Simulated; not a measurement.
# Cr2Er4N6, r2SCAN: a self-consistent calculation at fixed positions

Program: an electronic-structure code (development build), plane waves with its own PAW datasets. The cell is a known structure type with other elements put in, at an estimated volume. It was generated, and needn't be a real material.

## Input

Lengths are in Å, energies in eV and positions fractional. Keys for the starting density, mixing and convergence are left out.

```yaml
crystal:
  lattice:
    - [5.532664, 0.0, 0.0]
    - [2.499581, 5.117871, 0.0]
    - [2.359196, 0.942539, 5.766208]
  atoms:
    - { symbol: Cr, position: [0.14697, 0.44012, 0.80981] }
    - { symbol: Cr, position: [0.85303, 0.55988, 0.19019] }
    - { symbol: Er, position: [0.58797, 0.68437, 0.67601] }
    - { symbol: Er, position: [0.41203, 0.31563, 0.32399] }
    - { symbol: Er, position: [0.15483, 0.95071, 0.19622] }
    - { symbol: Er, position: [0.84517, 0.04929, 0.80378] }
    - { symbol: "N", position: [0.3941, 0.1319, 0.7533] }
    - { symbol: "N", position: [0.6059, 0.8681, 0.2467] }
    - { symbol: "N", position: [0.0949, 0.6718, 0.5725] }
    - { symbol: "N", position: [0.9051, 0.3282, 0.4275] }
    - { symbol: "N", position: [0.1901, 0.604, 0.0074] }
    - { symbol: "N", position: [0.8099, 0.396, 0.9926] }
kpoints:
  mp_grid: { grid: [4, 4, 3], shift: [0.0, 0.5, 0.0] }
magnetization:
  spin_polarized: false
scf:
  occupations: { method: fermi_dirac, width: 0.1204 }
  lower_state_search: standard
hamiltonian:
  pseudopotentials: { kind: paw }
  xc: r2scan
basis:
  ecutwfc: 500
```

## Result

- Free energy: -57476.7428 eV per cell, -4789.7286 eV per atom (its zero depends on the PAW datasets)
- Energy extrapolated to zero smearing: -57475.8081 eV per cell
- Valence electrons: 146
- k-points at the start of the run: 24
- Spin: not polarised

Electrons near each atom are the smooth valence density's integral over a sphere (radii in Å: Cr 1.40, Er 1.40, N 1.02). The spheres may overlap, only waves up to 11 Å⁻¹ are summed, and the values aren't ionic charges.

| Atom | Electrons |
|---|---|
| Cr 1 | 15.54 |
| Cr 2 | 15.54 |
| Er 3 | 20.06 |
| Er 4 | 20.06 |
| Er 5 | 20.06 |
| Er 6 | 20.06 |
| N 7 | 4.96 |
| N 8 | 4.96 |
| N 9 | 5.00 |
| N 10 | 5.00 |
| N 11 | 4.99 |
| N 12 | 4.99 |

Long-wave Fourier components of the smooth valence density, as its integral over the cell times exp(-iG·r), in electrons:

| h k l | d, Å | Re | Im |
|---|---|---|---|
| 0 0 1 | 5.766 | 5.61 | 0.00 |
| 0 1 0 | 5.051 | -6.95 | 0.00 |
| 1 0 0 | 4.767 | 7.16 | 0.00 |
| 1 1 1 | 4.434 | 0.77 | 0.00 |
| 1 1 0 | 4.364 | -1.68 | 0.00 |
| 1 0 1 | 4.326 | 1.40 | 0.00 |
| 0 1 1 | 4.145 | -1.02 | 0.00 |
| 0 1 -1 | 3.528 | 13.1 | 0.00 |
| 1 0 -1 | 3.249 | 36.4 | 0.00 |
| 1 1 2 | 3.024 | -29.6 | 0.00 |
| 1 -1 0 | 2.963 | 14.4 | 0.00 |
| 1 1 -1 | 2.958 | 8.75 | 0.00 |
| 0 0 2 | 2.883 | -48.3 | 0.00 |
| 1 0 2 | 2.851 | 8.90 | 0.00 |

This state isn't known to be the ground state.
